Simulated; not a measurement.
# Pd3Tl3Dy3, PBE: a self-consistent calculation at fixed positions

Program: an electronic-structure code (development build), plane waves with its own PAW datasets. The cell is strained, with displaced atoms. It was generated, and needn't be a real material.

## Input

Lengths are in Å, energies in eV and positions fractional. Keys for the starting density, mixing and convergence are left out.

```yaml
crystal:
  lattice:
    - [7.526671, -0.000134, -0.006213]
    - [-3.763451, 6.487193, 0.041061]
    - [-0.003002, 0.021175, 3.633378]
  atoms:
    - { symbol: Pd, position: [0.010673, 0.994846, 0.483767] }
    - { symbol: Pd, position: [0.333161, 0.655916, 0.987474] }
    - { symbol: Pd, position: [0.669978, 0.324166, 0.988296] }
    - { symbol: Tl, position: [0.24343, 0.009671, 0.025629] }
    - { symbol: Tl, position: [0.737662, 0.732817, 0.975062] }
    - { symbol: Tl, position: [0.012942, 0.258511, 0.001264] }
    - { symbol: Dy, position: [0.593591, 0.990991, 0.480857] }
    - { symbol: Dy, position: [0.409141, 0.421769, 0.502602] }
    - { symbol: Dy, position: [0.007146, 0.599851, 0.512591] }
kpoints:
  mp_grid: { grid: [3, 3, 5], shift: [0.0, 0.0, 0.0] }
magnetization:
  spin_polarized: false
scf:
  occupations: { method: fermi_dirac }
  lower_state_search: "off"
hamiltonian:
  pseudopotentials: { kind: paw }
  xc: pbe
basis:
  ecutwfc: 420
```

## Result

- Free energy: -87059.8388 eV per cell, -9673.3154 eV per atom (its zero depends on the PAW datasets)
- Energy extrapolated to zero smearing: -87058.7066 eV per cell
- Valence electrons: 153
- k-points at the start of the run: 23
- Spin: not polarised

Electrons near each atom are the smooth valence density's integral over a sphere (radii in Å: Pd 1.40, Tl 1.40, Dy 1.40). The spheres may overlap, only waves up to 11 Å⁻¹ are summed, and the values aren't ionic charges.

| Atom | Electrons |
|---|---|
| Pd 1 | 17.77 |
| Pd 2 | 17.52 |
| Pd 3 | 17.41 |
| Tl 4 | 11.69 |
| Tl 5 | 11.61 |
| Tl 6 | 11.60 |
| Dy 7 | 18.00 |
| Dy 8 | 18.09 |
| Dy 9 | 18.03 |

Long-wave Fourier components of the smooth valence density, as its integral over the cell times exp(-iG·r), in electrons:

| h k l | d, Å | Re | Im |
|---|---|---|---|
| 1 -1 0 | 6.510 | 1.07 | 1.59 |
| 1 0 0 | 6.510 | -1.00 | -2.40 |
| 0 1 0 | 6.487 | -3.11 | 1.81 |
| 2 -1 0 | 3.763 | 13.2 | -18.8 |
| 1 -2 0 | 3.750 | 12.6 | 6.36 |
| 1 1 0 | 3.750 | 14.0 | 11.6 |
| 0 0 1 | 3.633 | -4.81 | 0.22 |
| 2 -2 0 | 3.255 | 15.0 | -0.69 |
| 2 0 0 | 3.255 | 16.0 | -5.80 |
| 0 2 0 | 3.243 | 17.8 | -2.49 |
| 0 1 1 | 3.186 | -10.8 | -10.1 |
| 1 -1 -1 | 3.183 | -8.10 | 0.88 |
| 1 0 1 | 3.179 | -9.53 | 0.62 |
| 1 0 -1 | 3.167 | -6.87 | 0.97 |

This state isn't known to be the ground state.
